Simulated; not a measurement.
# Cr3Tl3Er3, PBE: a self-consistent calculation at fixed positions

Program: an electronic-structure code (development build), plane waves with its own PAW datasets. The cell is a known structure type with other elements put in, at an estimated volume. It was generated, and needn't be a real material.

## Input

Lengths are in Å, energies in eV and positions fractional. Keys for the starting density, mixing and convergence are left out.

```yaml
crystal:
  lattice:
    - [7.64418145, 0.0, 0.0]
    - [-3.82209073, 6.62005618, 0.0]
    - [0.0, 0.0, 3.8640167]
  atoms:
    - { symbol: Cr, position: [0.0, 0.0, 0.5], spin: 3.0 }
    - { symbol: Tl, position: [0.245, 0.0, 0.0] }
    - { symbol: Tl, position: [0.755, 0.755, 0.0] }
    - { symbol: Tl, position: [0.0, 0.245, 0.0] }
    - { symbol: Cr, position: [0.3333, 0.6667, 0.0], spin: -3.0 }
    - { symbol: Cr, position: [0.6667, 0.3333, 0.0], spin: 3.0 }
    - { symbol: Er, position: [0.585, 0.0, 0.5], spin: -3.0 }
    - { symbol: Er, position: [0.415, 0.415, 0.5], spin: 3.0 }
    - { symbol: Er, position: [0.0, 0.585, 0.5], spin: -3.0 }
kpoints:
  mp_grid: { grid: [3, 3, 5], shift: [0.0, 0.0, 0.0] }
magnetization:
  spin_polarized: true
scf:
  occupations: { method: cold, width: 0.011 }
hamiltonian:
  pseudopotentials: { kind: paw }
  xc: pbe
basis:
  ecutwfc: 420
```

## Result

- Free energy: -80724.4827 eV per cell, -8969.3870 eV per atom (its zero depends on the PAW datasets)
- Energy extrapolated to zero smearing: -80724.4826 eV per cell
- Valence electrons: 147
- k-points at the start of the run: 15
- Spin: collinear
- Total spin moment of the cell: about 1.5 μB

Electrons near each atom are the smooth valence density's integral over a sphere (radii in Å: Cr 1.40, Tl 1.40, Er 1.40). The spheres may overlap, only waves up to 11 Å⁻¹ are summed, and the values aren't ionic charges. The spin moments are the program's own, from other spheres that don't overlap.

| Atom | Electrons | Spin moment, μB |
|---|---|---|
| Cr 1 | 13.38 | 3.35 |
| Tl 2 | 11.53 | 0.01 |
| Tl 3 | 11.53 | 0.01 |
| Tl 4 | 11.53 | 0.01 |
| Cr 5 | 13.13 | -3.42 |
| Cr 6 | 13.13 | 3.51 |
| Er 7 | 19.96 | -2.55 |
| Er 8 | 19.96 | 2.58 |
| Er 9 | 19.96 | -2.54 |

Long-wave Fourier components of the smooth valence density, as its integral over the cell times exp(-iG·r), in electrons:

| h k l | d, Å | Re | Im |
|---|---|---|---|
| 0 1 0 | 6.620 | -2.33 | 0.01 |
| 1 -1 0 | 6.620 | -2.34 | 0.01 |
| 1 0 0 | 6.620 | -2.34 | -0.01 |
| 0 0 1 | 3.864 | -13.2 | 0.00 |
| 1 -2 0 | 3.822 | 3.72 | 14.6 |
| 1 1 0 | 3.822 | 3.71 | 14.6 |
| 2 -1 0 | 3.822 | 3.70 | -14.6 |
| 0 1 1 | 3.337 | -0.72 | 0.00 |
| 0 1 -1 | 3.337 | -0.72 | 0.00 |
| 1 -1 1 | 3.337 | -0.73 | 0.00 |
| 1 -1 -1 | 3.337 | -0.73 | 0.00 |
| 1 0 1 | 3.337 | -0.71 | 0.01 |
| 1 0 -1 | 3.337 | -0.71 | 0.01 |
| 0 2 0 | 3.310 | 22.5 | 0.00 |

A later search on this cell and these settings reached a state 7.7 meV per atom lower, so the state above isn't the ground state. An open f shell has many self-consistent states, and a run often ends in a higher one.
